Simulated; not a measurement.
# SLa, PBE: a self-consistent calculation at fixed positions

Program: an electronic-structure code (development build), plane waves with its own PAW datasets. The cell is a known structure type with other elements put in, then strained and with its atoms displaced. It was generated, and needn't be a real material.

## Input

Lengths are in Å, energies in eV and positions fractional. Keys for the starting density, mixing and convergence are left out.

```yaml
crystal:
  lattice:
    - [-0.092594, 3.271926, 3.081569]
    - [3.063071, -0.058698, 3.047674]
    - [3.031729, 3.206688, -0.027356]
  atoms:
    - { symbol: S, position: [0.040556, 0.956157, 0.005321] }
    - { symbol: La, position: [0.458727, 0.557934, 0.417996] }
kpoints:
  mp_grid: { grid: [5, 5, 5], shift: [0.5, 0.5, 0.5] }
magnetization:
  spin_polarized: false
scf:
  occupations: { method: fermi_dirac }
  lower_state_search: "off"
hamiltonian:
  pseudopotentials: { kind: paw }
  xc: pbe
basis:
  ecutwfc: 420
```

## Result

- Free energy: -7155.7649 eV per cell, -3577.8824 eV per atom (its zero depends on the PAW datasets)
- Energy extrapolated to zero smearing: -7155.7308 eV per cell
- Valence electrons: 17
- k-points at the start of the run: 63
- Spin: not polarised

Electrons near each atom are the smooth valence density's integral over a sphere (radii in Å: S 1.32, La 1.40). The spheres may overlap, only waves up to 11 Å⁻¹ are summed, and the values aren't ionic charges.

| Atom | Electrons |
|---|---|
| S 1 | 5.33 |
| La 2 | 8.18 |

Long-wave Fourier components of the smooth valence density, as its integral over the cell times exp(-iG·r), in electrons:

| h k l | d, Å | Re | Im |
|---|---|---|---|
| 1 0 0 | 3.703 | -1.75 | -2.33 |
| 0 1 0 | 3.648 | -1.56 | 2.90 |
| 0 0 1 | 3.605 | -1.06 | -2.73 |
| 1 1 1 | 3.561 | -1.28 | -2.12 |
| 1 0 1 | 3.267 | 6.19 | 2.32 |
| 0 1 1 | 3.091 | 6.86 | 1.30 |
| 1 1 0 | 3.078 | 6.91 | -0.38 |
| 1 -1 0 | 2.290 | 2.98 | 0.61 |
| 2 1 1 | 2.242 | 2.84 | 0.96 |
| 0 1 -1 | 2.239 | 2.52 | -1.23 |
| 1 0 -1 | 2.203 | 3.13 | -0.78 |
| 1 1 2 | 2.203 | 2.37 | 1.53 |
| 1 2 1 | 2.160 | 2.98 | 0.38 |
| 2 0 1 | 1.975 | -0.19 | -1.54 |

This state isn't known to be the ground state.
